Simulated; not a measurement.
# BaBr, revPBE: a self-consistent calculation at fixed positions

Program: an electronic-structure code (development build), plane waves with its own PAW datasets. The system is an isolated atom, molecule or cluster in a periodic box.

## Input

Lengths are in Å, energies in eV and positions fractional. Keys for the starting density, mixing and convergence are left out.

```yaml
crystal:
  lattice:
    - [13.387157, 0.0, 0.0]
    - [0.0, 13.387157, 0.0]
    - [0.0, 0.0, 13.387157]
  atoms:
    - { symbol: Ba, position: [0.5, 0.5, 0.377381653], spin: 1.0 }
    - { symbol: Br, position: [0.5, 0.5, 0.622618347], spin: 1.0 }
kpoints:
  mp_grid: { grid: [1, 1, 1], shift: [0.0, 0.0, 0.0] }
magnetization:
  spin_polarized: true
scf:
  occupations: { method: fermi_dirac }
hamiltonian:
  pseudopotentials: { kind: paw }
  xc: revpbe
basis:
  ecutwfc: 420
total_charge: -1
```

## Result

- Free energy: -8747.2323 eV per cell, -4373.6161 eV per atom (its zero depends on the PAW datasets)
- Energy extrapolated to zero smearing: -8747.2263 eV per cell
- Valence electrons: 18
- k-points at the start of the run: 1
- Spin: collinear, with every site's spin moment under 0.01 μB

Electrons near each atom are the smooth valence density's integral over a sphere (radii in Å: Ba 1.40, Br 1.40). The spheres may overlap, only waves up to 11 Å⁻¹ are summed, and the values aren't ionic charges.

| Atom | Electrons |
|---|---|
| Ba 1 | 7.25 |
| Br 2 | 6.04 |

Long-wave Fourier components of the smooth valence density, as its integral over the cell times exp(-iG·r), in electrons:

| h k l | d, Å | Re | Im |
|---|---|---|---|
| 0 0 1 | 13.387 | -11.7 | -1.75 |
| 0 1 0 | 13.387 | -16.6 | 0.00 |
| 1 0 0 | 13.387 | -16.6 | 0.00 |
| 0 1 1 | 9.466 | 11.0 | 1.35 |
| 0 1 -1 | 9.466 | 11.0 | -1.35 |
| 1 0 1 | 9.466 | 11.0 | 1.35 |
| 1 0 -1 | 9.466 | 11.0 | -1.35 |
| 1 1 0 | 9.466 | 15.4 | 0.00 |
| 1 -1 0 | 9.466 | 15.4 | 0.00 |
| 1 1 1 | 7.729 | -10.3 | -1.08 |
| 1 1 -1 | 7.729 | -10.3 | 1.08 |
| 1 -1 1 | 7.729 | -10.3 | -1.08 |
| 1 -1 -1 | 7.729 | -10.3 | 1.08 |
| 0 0 2 | 6.694 | 0.14 | 1.30 |

This state isn't known to be the ground state.
